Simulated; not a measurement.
# NaCs2ReO6, a composed functional: a self-consistent calculation at fixed positions

Program: an electronic-structure code (development build), plane waves with its own PAW datasets. The cell is a known structure type with other elements put in, then strained and with its atoms displaced. It was generated, and needn't be a real material.

## Input

Lengths are in Å, energies in eV and positions fractional. Keys for the starting density, mixing and convergence are left out.

```yaml
crystal:
  lattice:
    - [0.002977, 4.373754, 4.371481]
    - [4.378614, 0.006615, 4.367843]
    - [4.382924, 4.374426, 0.002304]
  atoms:
    - { symbol: Na, position: [0.501378, 0.512716, 0.499971] }
    - { symbol: Cs, position: [0.231827, 0.289584, 0.226803] }
    - { symbol: Cs, position: [0.76306, 0.730502, 0.740735] }
    - { symbol: Re, position: [0.998169, 0.97839, 0.990827] }
    - { symbol: O, position: [0.755395, 0.247269, 0.251628] }
    - { symbol: O, position: [0.250802, 0.757574, 0.223387] }
    - { symbol: O, position: [0.213471, 0.823198, 0.767196] }
    - { symbol: O, position: [0.74014, 0.265098, 0.784108] }
    - { symbol: O, position: [0.218575, 0.248405, 0.731828] }
    - { symbol: O, position: [0.757857, 0.758325, 0.259384] }
kpoints:
  mp_grid: { grid: [4, 4, 4], shift: [0.0, 0.5, 0.0] }
magnetization:
  spin_polarized: false
scf:
  occupations: { method: fermi_dirac }
  lower_state_search: "off"
hamiltonian:
  pseudopotentials: { kind: paw }
  xc: { exchange: r2scan, correlation: pbesol }
basis:
  ecutwfc: 500
```

## Result

- Free energy: -27191.1617 eV per cell, -2719.1162 eV per atom (its zero depends on the PAW datasets)
- Energy extrapolated to zero smearing: -27190.9832 eV per cell
- Valence electrons: 78
- k-points at the start of the run: 32
- Spin: not polarised

Electrons near each atom are the smooth valence density's integral over a sphere (radii in Å: Na 1.40, Cs 1.40, Re 1.40, O 0.95). The spheres may overlap, only waves up to 11 Å⁻¹ are summed, and the values aren't ionic charges.

| Atom | Electrons |
|---|---|
| Na 1 | 8.49 |
| Cs 2 | 6.73 |
| Cs 3 | 6.73 |
| Re 4 | 14.07 |
| O 5 | 5.42 |
| O 6 | 5.50 |
| O 7 | 5.83 |
| O 8 | 5.54 |
| O 9 | 5.48 |
| O 10 | 5.57 |

Long-wave Fourier components of the smooth valence density, as its integral over the cell times exp(-iG·r), in electrons:

| h k l | d, Å | Re | Im |
|---|---|---|---|
| 1 1 1 | 5.054 | 10.2 | 2.72 |
| 0 0 1 | 5.050 | 5.77 | 0.48 |
| 1 0 0 | 5.049 | 7.15 | 0.55 |
| 0 1 0 | 5.044 | 3.95 | 1.68 |
| 0 1 1 | 4.379 | 18.9 | 2.96 |
| 1 0 1 | 4.371 | 18.2 | 0.86 |
| 1 1 0 | 4.369 | 18.2 | -0.92 |
| 1 1 2 | 3.096 | 12.4 | 6.40 |
| 1 0 -1 | 3.093 | 12.2 | -2.39 |
| 1 2 1 | 3.092 | 12.9 | 3.14 |
| 2 1 1 | 3.092 | 12.5 | -0.19 |
| 1 -1 0 | 3.091 | 12.8 | -2.79 |
| 0 1 -1 | 3.088 | 11.6 | -1.48 |
| 1 2 2 | 2.641 | 2.07 | 5.01 |

This state isn't known to be the ground state.
